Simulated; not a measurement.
# AgS2, r2SCAN: a self-consistent calculation at fixed positions

Program: an electronic-structure code (development build), plane waves with its own PAW datasets. The cell is a known structure type with other elements put in, at an estimated volume. It was generated, and needn't be a real material.

## Input

Lengths are in Å, energies in eV and positions fractional. Keys for the starting density, mixing and convergence are left out.

```yaml
crystal:
  lattice:
    - [3.614838, 0.0, 0.0]
    - [-1.807419, 3.130542, 0.0]
    - [0.0, 0.0, 5.130407]
  atoms:
    - { symbol: Ag, position: [0.0, 0.0, 0.0] }
    - { symbol: S, position: [0.33333, 0.66667, 0.2492] }
    - { symbol: S, position: [0.66667, 0.33333, 0.7508] }
kpoints:
  mp_grid: { grid: [6, 6, 4], shift: [0.0, 0.0, 0.0] }
magnetization:
  spin_polarized: false
scf:
  occupations: { method: fermi_dirac }
  lower_state_search: "off"
hamiltonian:
  pseudopotentials: { kind: paw }
  xc: r2scan
basis:
  ecutwfc: 500
```

## Result

- Free energy: -9414.3106 eV per cell, -3138.1035 eV per atom (its zero depends on the PAW datasets)
- Energy extrapolated to zero smearing: -9414.2738 eV per cell
- Valence electrons: 31
- k-points at the start of the run: 24
- Spin: not polarised

Electrons near each atom are the smooth valence density's integral over a sphere (radii in Å: Ag 1.40, S 1.32). The spheres may overlap, only waves up to 11 Å⁻¹ are summed, and the values aren't ionic charges.

| Atom | Electrons |
|---|---|
| Ag 1 | 18.34 |
| S 2 | 5.21 |
| S 3 | 5.21 |

Long-wave Fourier components of the smooth valence density, as its integral over the cell times exp(-iG·r), in electrons:

| h k l | d, Å | Re | Im |
|---|---|---|---|
| 0 0 1 | 5.130 | 16.2 | 0.00 |
| 0 1 0 | 3.131 | 10.2 | 0.00 |
| 1 0 0 | 3.131 | 10.2 | 0.00 |
| 1 -1 0 | 3.131 | 10.2 | 0.00 |
| 0 1 1 | 2.672 | 14.9 | 0.00 |
| 0 1 -1 | 2.672 | 7.89 | 0.00 |
| 1 0 1 | 2.672 | 7.89 | 0.00 |
| 1 0 -1 | 2.672 | 14.9 | 0.00 |
| 1 -1 1 | 2.672 | 14.9 | 0.00 |
| 1 -1 -1 | 2.672 | 7.89 | 0.00 |
| 0 0 2 | 2.565 | 7.38 | 0.00 |
| 0 1 2 | 1.984 | 9.04 | 0.00 |
| 0 1 -2 | 1.984 | 8.93 | 0.00 |
| 1 0 2 | 1.984 | 8.93 | 0.00 |

This state isn't known to be the ground state.
